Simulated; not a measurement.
# OSH2, PBE: a self-consistent calculation at fixed positions

Program: an electronic-structure code (development build), plane waves with its own PAW datasets. The system is an isolated atom, molecule or cluster in a periodic box.

## Input

Lengths are in Å, energies in eV and positions fractional. Keys for the starting density, mixing and convergence are left out.

```yaml
crystal:
  lattice:
    - [10.406664, 0.0, 0.0]
    - [0.0, 10.107379, 0.0]
    - [0.0, 0.0, 10.991482]
  atoms:
    - { symbol: O, position: [0.497625469, 0.485596219, 0.598868396] }
    - { symbol: S, position: [0.421585365, 0.445050318, 0.464092048] }
    - { symbol: H, position: [0.578414635, 0.434068743, 0.600845699] }
    - { symbol: H, position: [0.465117399, 0.565931257, 0.399154301] }
kpoints:
  mp_grid: { grid: [1, 1, 1], shift: [0.0, 0.0, 0.0] }
magnetization:
  spin_polarized: false
scf:
  occupations: { method: gaussian, width: 0.021 }
  lower_state_search: "off"
hamiltonian:
  pseudopotentials: { kind: paw }
  xc: pbe
basis:
  ecutwfc: 420
```

## Result

- Free energy: -1499.8420 eV per cell, -374.9605 eV per atom (its zero depends on the PAW datasets)
- Energy extrapolated to zero smearing: -1499.8420 eV per cell
- Valence electrons: 14
- k-points at the start of the run: 1
- Spin: not polarised

Electrons near each atom are the smooth valence density's integral over a sphere (radii in Å: O 0.95, S 1.32, H 0.66). The spheres may overlap, only waves up to 11 Å⁻¹ are summed, and the values aren't ionic charges.

| Atom | Electrons |
|---|---|
| O 1 | 5.80 |
| S 2 | 5.56 |
| H 3 | 1.00 |
| H 4 | 0.65 |

Long-wave Fourier components of the smooth valence density, as its integral over the cell times exp(-iG·r), in electrons:

| h k l | d, Å | Re | Im |
|---|---|---|---|
| 0 0 1 | 10.992 | -11.8 | 2.19 |
| 1 0 0 | 10.407 | -12.5 | -2.60 |
| 0 1 0 | 10.107 | -12.8 | -2.37 |
| 1 0 1 | 7.557 | 9.71 | 0.10 |
| 1 0 -1 | 7.557 | 11.2 | 4.68 |
| 0 1 1 | 7.440 | 11.0 | -0.16 |
| 0 1 -1 | 7.440 | 10.5 | 4.35 |
| 1 1 0 | 7.250 | 10.9 | 4.28 |
| 1 -1 0 | 7.250 | 12.1 | 0.27 |
| 1 1 1 | 6.052 | -8.58 | -1.37 |
| 1 1 -1 | 6.052 | -9.39 | -6.36 |
| 1 -1 1 | 6.052 | -9.25 | 1.82 |
| 1 -1 -1 | 6.052 | -11.1 | -2.47 |
| 0 0 2 | 5.496 | 6.42 | -3.10 |

This state isn't known to be the ground state.
